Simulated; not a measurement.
# S4Sb4Br4, r2SCAN: a self-consistent calculation at fixed positions

Program: an electronic-structure code (development build), plane waves with its own PAW datasets. The cell is a known structure type with other elements put in, at an estimated volume, with no exact symmetry. It was generated, and needn't be a real material.

## Input

Lengths are in Å, energies in eV and positions fractional. Keys for the starting density, mixing and convergence are left out.

```yaml
crystal:
  lattice:
    - [8.13046848, -0.01362669, 0.00682375]
    - [-0.01620158, 9.66960605, 0.01133427]
    - [0.00328353, 0.00458683, 3.90733991]
  atoms:
    - { symbol: S, position: [0.837046, 0.045852, 0.272025] }
    - { symbol: S, position: [0.158589, 0.956646, 0.759484] }
    - { symbol: S, position: [0.348147, 0.445536, 0.26322] }
    - { symbol: S, position: [0.657524, 0.539164, 0.752428] }
    - { symbol: Sb, position: [0.125455, 0.120773, 0.261785] }
    - { symbol: Sb, position: [0.888009, 0.880856, 0.742505] }
    - { symbol: Sb, position: [0.615777, 0.382764, 0.242087] }
    - { symbol: Sb, position: [0.388101, 0.62414, 0.747584] }
    - { symbol: Br, position: [0.514531, 0.829186, 0.258618] }
    - { symbol: Br, position: [0.494316, 0.168199, 0.751094] }
    - { symbol: Br, position: [0.997337, 0.667891, 0.227603] }
    - { symbol: Br, position: [0.997826, 0.332933, 0.760818] }
kpoints:
  mp_grid: { grid: [3, 2, 5], shift: [0.5, 0.0, 0.5] }
magnetization:
  spin_polarized: false
scf:
  occupations: { method: fermi_dirac }
  lower_state_search: "off"
hamiltonian:
  pseudopotentials: { kind: paw }
  xc: r2scan
basis:
  ecutwfc: 500
```

## Result

- Free energy: -40795.8907 eV per cell, -3399.6576 eV per atom (its zero depends on the PAW datasets)
- Energy extrapolated to zero smearing: -40795.8907 eV per cell
- Valence electrons: 112
- k-points at the start of the run: 16
- Spin: not polarised

Electrons near each atom are the smooth valence density's integral over a sphere (radii in Å: S 1.32, Sb 1.40, Br 1.40). The spheres may overlap, only waves up to 11 Å⁻¹ are summed, and the values aren't ionic charges.

| Atom | Electrons |
|---|---|
| S 1 | 5.42 |
| S 2 | 5.51 |
| S 3 | 5.49 |
| S 4 | 5.53 |
| Sb 5 | 12.97 |
| Sb 6 | 13.07 |
| Sb 7 | 13.15 |
| Sb 8 | 12.99 |
| Br 9 | 6.05 |
| Br 10 | 6.06 |
| Br 11 | 6.06 |
| Br 12 | 6.05 |

Long-wave Fourier components of the smooth valence density, as the integral over the cell of the density times exp(-iG·r), in electrons:

| h k l | d, Å | Re | Im |
|---|---|---|---|
| 0 1 0 | 9.669 | -0.01 | -0.22 |
| 1 0 0 | 8.130 | -0.85 | 0.16 |
| 1 -1 0 | 6.233 | 27.8 | -1.31 |
| 1 1 0 | 6.213 | 25.7 | -0.70 |
| 0 2 0 | 4.835 | 6.68 | 0.46 |
| 1 -2 0 | 4.162 | 22.5 | 0.37 |
| 1 2 0 | 4.149 | -22.1 | 1.42 |
| 2 0 0 | 4.065 | 15.9 | -0.38 |
| 0 0 1 | 3.907 | -0.77 | 0.12 |
| 2 -1 0 | 3.752 | 21.9 | -1.69 |
| 2 1 0 | 3.743 | -24.9 | 1.60 |
| 0 1 1 | 3.626 | -19.7 | 0.47 |
| 0 1 -1 | 3.620 | 16.4 | -0.26 |
| 1 0 1 | 3.524 | 0.01 | 0.94 |

This state isn't known to be the ground state.
